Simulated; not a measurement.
# Sc4Si8, a composed functional: a self-consistent calculation at fixed positions

Program: an electronic-structure code (development build), plane waves with its own PAW datasets. The cell is strained, with displaced atoms. It was generated, and needn't be a real material.

## Input

Lengths are in Å, energies in eV and positions fractional. Keys for the starting density, mixing and convergence are left out.

```yaml
crystal:
  lattice:
    - [1.700722, 2.936232, -3.73926]
    - [-3.742101, 6.201556, 0.108259]
    - [3.710881, 0.048182, 3.924716]
  atoms:
    - { symbol: Sc, position: [0.002533, 0.000363, 0.034285] }
    - { symbol: Sc, position: [0.00451, 0.48345, 0.013346] }
    - { symbol: Sc, position: [0.494151, 0.26421, 0.487718] }
    - { symbol: Sc, position: [0.498721, 0.743339, 0.482144] }
    - { symbol: Si, position: [0.417968, 0.115445, 0.886477] }
    - { symbol: Si, position: [0.407367, 0.644615, 0.920542] }
    - { symbol: Si, position: [0.914473, 0.406952, 0.455017] }
    - { symbol: Si, position: [0.941026, 0.871044, 0.413462] }
    - { symbol: Si, position: [0.093265, 0.126258, 0.572082] }
    - { symbol: Si, position: [0.06706, 0.624677, 0.564555] }
    - { symbol: Si, position: [0.596703, 0.374451, 0.109181] }
    - { symbol: Si, position: [0.590361, 0.857487, 0.081744] }
kpoints:
  mp_grid: { grid: [4, 3, 4], shift: [0.5, 0.0, 0.0] }
magnetization:
  spin_polarized: false
scf:
  occupations: { method: fermi_dirac, width: 0.0177 }
  lower_state_search: "off"
hamiltonian:
  pseudopotentials: { kind: paw }
  xc: { exchange: r2scan, correlation: pbesol }
basis:
  ecutwfc: 500
```

## Result

- Free energy: -13703.3632 eV per cell, -1141.9469 eV per atom (its zero depends on the PAW datasets)
- Energy extrapolated to zero smearing: -13703.3605 eV per cell
- Valence electrons: 76
- k-points at the start of the run: 24
- Spin: not polarised

Electrons near each atom are the smooth valence density's integral over a sphere (radii in Å: Sc 1.40, Si 1.40). The spheres may overlap, only waves up to 11 Å⁻¹ are summed, and the values aren't ionic charges.

| Atom | Electrons |
|---|---|
| Sc 1 | 9.77 |
| Sc 2 | 9.77 |
| Sc 3 | 9.74 |
| Sc 4 | 9.86 |
| Si 5 | 4.31 |
| Si 6 | 4.43 |
| Si 7 | 4.75 |
| Si 8 | 4.51 |
| Si 9 | 4.53 |
| Si 10 | 4.73 |
| Si 11 | 4.27 |
| Si 12 | 4.52 |

Long-wave Fourier components of the smooth valence density, as its integral over the cell times exp(-iG·r), in electrons:

| h k l | d, Å | Re | Im |
|---|---|---|---|
| 0 1 0 | 6.630 | -1.53 | 0.16 |
| 0 0 1 | 4.963 | -1.13 | -4.21 |
| 1 0 0 | 4.679 | 0.46 | -0.81 |
| 0 1 -1 | 4.608 | 0.82 | 0.06 |
| 1 1 0 | 4.334 | 0.35 | -1.49 |
| 1 1 -1 | 4.127 | -0.53 | 1.03 |
| 1 0 -1 | 3.853 | 15.1 | 1.17 |
| 0 1 1 | 3.544 | 1.97 | -0.83 |
| 1 -1 0 | 3.459 | 0.83 | 0.13 |
| 0 2 0 | 3.315 | -0.06 | 1.97 |
| 1 2 -1 | 3.236 | 0.35 | 4.79 |
| 0 2 -1 | 3.177 | 19.8 | 1.65 |
| 1 0 1 | 3.083 | 20.6 | -0.58 |
| 1 2 0 | 3.067 | 21.6 | 0.91 |

This state isn't known to be the ground state.
